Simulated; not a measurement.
# ScB2, PBE: a self-consistent calculation at fixed positions

Program: an electronic-structure code (development build), plane waves with its own PAW datasets. The cell matches entry 1510831 of the Crystallography Open Database, at 0.987 times its volume per atom.

## Input

Lengths are in Å, energies in eV and positions fractional. Keys for the starting density, mixing and convergence are left out.

```yaml
crystal:
  lattice:
    - [1.568095, 2.71602, 0.0]
    - [-1.568095, 2.71602, 0.0]
    - [0.0, 0.0, 3.504568]
  atoms:
    - { symbol: Sc, position: [0.0, 0.0, 0.0] }
    - { symbol: B, position: [0.3333, 0.3334, 0.5] }
    - { symbol: B, position: [0.6666, 0.6667, 0.5] }
kpoints:
  mp_grid: { grid: [7, 7, 5], shift: [0.0, 0.0, 0.0] }
magnetization:
  spin_polarized: false
scf:
  occupations: { method: fermi_dirac }
  lower_state_search: "off"
hamiltonian:
  pseudopotentials: { kind: paw }
  xc: pbe
basis:
  ecutwfc: 420
```

## Result

- Free energy: -2450.1889 eV per cell, -816.7296 eV per atom (its zero depends on the PAW datasets)
- Energy extrapolated to zero smearing: -2450.1734 eV per cell
- Valence electrons: 17
- k-points at the start of the run: 48
- Spin: not polarised

Electrons near each atom are the smooth valence density's integral over a sphere (radii in Å: Sc 1.40, B 1.15). The spheres may overlap, only waves up to 11 Å⁻¹ are summed, and the values aren't ionic charges.

| Atom | Electrons |
|---|---|
| Sc 1 | 9.95 |
| B 2 | 3.19 |
| B 3 | 3.19 |

Long-wave Fourier components of the smooth valence density, as its integral over the cell times exp(-iG·r), in electrons:

| h k l | d, Å | Re | Im |
|---|---|---|---|
| 0 0 1 | 3.505 | 3.72 | 0.00 |
| 1 0 0 | 2.716 | 4.58 | 0.00 |
| 0 1 0 | 2.716 | 4.58 | 0.00 |
| 1 1 0 | 2.716 | 4.58 | 0.00 |
| 1 0 1 | 2.147 | 5.15 | 0.00 |
| 1 0 -1 | 2.147 | 5.15 | 0.00 |
| 0 1 1 | 2.147 | 5.15 | 0.00 |
| 0 1 -1 | 2.147 | 5.15 | 0.00 |
| 1 1 1 | 2.147 | 5.15 | 0.00 |
| 1 1 -1 | 2.147 | 5.15 | 0.00 |
| 0 0 2 | 1.752 | 3.80 | 0.00 |
| 1 -1 0 | 1.568 | 2.77 | 0.00 |
| 1 2 0 | 1.568 | 2.77 | 0.00 |
| 2 1 0 | 1.568 | 2.77 | 0.00 |

This state isn't known to be the ground state.
